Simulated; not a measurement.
# RbN, PBE: a self-consistent calculation at fixed positions

Program: an electronic-structure code (development build), plane waves with its own PAW datasets. The cell is a known structure type with other elements put in, at an estimated volume. It was generated, and needn't be a real material.

## Input

Lengths are in Å, energies in eV and positions fractional. Keys for the starting density, mixing and convergence are left out.

```yaml
crystal:
  lattice:
    - [0.0, 3.013984, 3.013984]
    - [3.013984, 0.0, 3.013984]
    - [3.013984, 3.013984, 0.0]
  atoms:
    - { symbol: Rb, position: [0.0, 0.0, 0.0] }
    - { symbol: "N", position: [0.5, 0.5, 0.5] }
kpoints:
  mp_grid: { grid: [5, 5, 5], shift: [0.0, 0.0, 0.0] }
magnetization:
  spin_polarized: false
scf:
  occupations: { method: fermi_dirac }
  lower_state_search: "off"
hamiltonian:
  pseudopotentials: { kind: paw }
  xc: pbe
basis:
  ecutwfc: 420
```

## Result

- Free energy: -3647.6314 eV per cell, -1823.8157 eV per atom (its zero depends on the PAW datasets)
- Energy extrapolated to zero smearing: -3647.5046 eV per cell
- Valence electrons: 14
- k-points at the start of the run: 10
- Spin: not polarised

Electrons near each atom are the smooth valence density's integral over a sphere (radii in Å: Rb 1.40, N 1.02). The spheres may overlap, only waves up to 11 Å⁻¹ are summed, and the values aren't ionic charges.

| Atom | Electrons |
|---|---|
| Rb 1 | 7.47 |
| N 2 | 4.29 |

Long-wave Fourier components of the smooth valence density, as its integral over the cell times exp(-iG·r), in electrons:

| h k l | d, Å | Re | Im |
|---|---|---|---|
| 0 0 1 | 3.480 | 1.20 | 0.00 |
| 0 1 0 | 3.480 | 1.20 | 0.00 |
| 1 0 0 | 3.480 | 1.20 | 0.00 |
| 1 1 1 | 3.480 | 1.20 | 0.00 |
| 0 1 1 | 3.014 | 7.56 | 0.00 |
| 1 0 1 | 3.014 | 7.56 | 0.00 |
| 1 1 0 | 3.014 | 7.56 | 0.00 |
| 0 1 -1 | 2.131 | 4.34 | 0.00 |
| 1 0 -1 | 2.131 | 4.34 | 0.00 |
| 1 1 2 | 2.131 | 4.34 | 0.00 |
| 1 2 1 | 2.131 | 4.34 | 0.00 |
| 1 -1 0 | 2.131 | 4.34 | 0.00 |
| 2 1 1 | 2.131 | 4.34 | 0.00 |
| 0 1 2 | 1.817 | -0.27 | 0.00 |

This state isn't known to be the ground state.
